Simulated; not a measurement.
# Pd4Ge2Se6, r2SCAN: a self-consistent calculation at fixed positions

Program: an electronic-structure code (development build), plane waves with its own PAW datasets. The cell is a known structure type with other elements put in, at an estimated volume. It was generated, and needn't be a real material.

## Input

Lengths are in Å, energies in eV and positions fractional. Keys for the starting density, mixing and convergence are left out.

```yaml
crystal:
  lattice:
    - [6.895058, 0.0, 0.0]
    - [3.447529, -6.040495, 0.0]
    - [2.189272, 0.0, -6.538486]
  atoms:
    - { symbol: Pd, position: [0.91333, 0.17314, 0.50006] }
    - { symbol: Pd, position: [0.08647, 0.82686, 6.0e-05] }
    - { symbol: Pd, position: [0.26812, 0.49354, 0.49537] }
    - { symbol: Pd, position: [0.76166, 0.50646, 0.99537] }
    - { symbol: Ge, position: [0.61403, 0.82826, 0.47698] }
    - { symbol: Ge, position: [0.44229, 0.17174, 0.97698] }
    - { symbol: Se, position: [0.3054, 0.1622, 0.35999] }
    - { symbol: Se, position: [0.4676, 0.8378, 0.85999] }
    - { symbol: Se, position: [0.63438, 0.50884, 0.36828] }
    - { symbol: Se, position: [0.14322, 0.49116, 0.86828] }
    - { symbol: Se, position: [0.9764, 0.8315, 0.37532] }
    - { symbol: Se, position: [0.8079, 0.1685, 0.87532] }
kpoints:
  mp_grid: { grid: [3, 3, 3], shift: [0.0, 0.0, 0.0] }
magnetization:
  spin_polarized: false
scf:
  occupations: { method: fermi_dirac, width: 0.147 }
  lower_state_search: "off"
hamiltonian:
  pseudopotentials: { kind: paw }
  xc: r2scan
total_charge: -1
basis:
  ecutwfc: 500
```

## Result

- Free energy: -69409.6180 eV per cell, -5784.1348 eV per atom (its zero depends on the PAW datasets)
- Energy extrapolated to zero smearing: -69409.3907 eV per cell
- Valence electrons: 197
- k-points at the start of the run: 10
- Spin: not polarised

Electrons near each atom are the smooth valence density's integral over a sphere (radii in Å: Pd 1.40, Ge 1.40, Se 1.40). The spheres may overlap, only waves up to 11 Å⁻¹ are summed, and the values aren't ionic charges.

| Atom | Electrons |
|---|---|
| Pd 1 | 17.46 |
| Pd 2 | 17.46 |
| Pd 3 | 17.46 |
| Pd 4 | 17.46 |
| Ge 5 | 13.03 |
| Ge 6 | 13.03 |
| Se 7 | 15.14 |
| Se 8 | 15.14 |
| Se 9 | 15.27 |
| Se 10 | 15.27 |
| Se 11 | 15.25 |
| Se 12 | 15.25 |

Long-wave Fourier components of the smooth valence density, as its integral over the cell times exp(-iG·r), in electrons:

| h k l | d, Å | Re | Im |
|---|---|---|---|
| 0 1 0 | 6.040 | -5.02 | 0.00 |
| 1 0 0 | 5.750 | 5.53 | 2.48 |
| 1 1 0 | 5.750 | 5.53 | 2.48 |
| 1 0 1 | 5.078 | 1.87 | 2.48 |
| 1 1 1 | 5.078 | -1.87 | -2.48 |
| 0 1 1 | 4.437 | 2.89 | 4.17 |
| 0 1 -1 | 4.437 | -2.89 | 4.17 |
| 1 0 -1 | 3.821 | -0.02 | 2.26 |
| 1 1 -1 | 3.821 | 0.02 | -2.26 |
| 1 2 0 | 3.429 | 1.40 | 0.05 |
| 1 -1 0 | 3.429 | 1.40 | 0.05 |
| 0 0 2 | 3.269 | 62.8 | 75.2 |
| 2 1 0 | 3.269 | 80.2 | 56.0 |
| 1 2 1 | 3.269 | 70.5 | 66.6 |

This state isn't known to be the ground state.
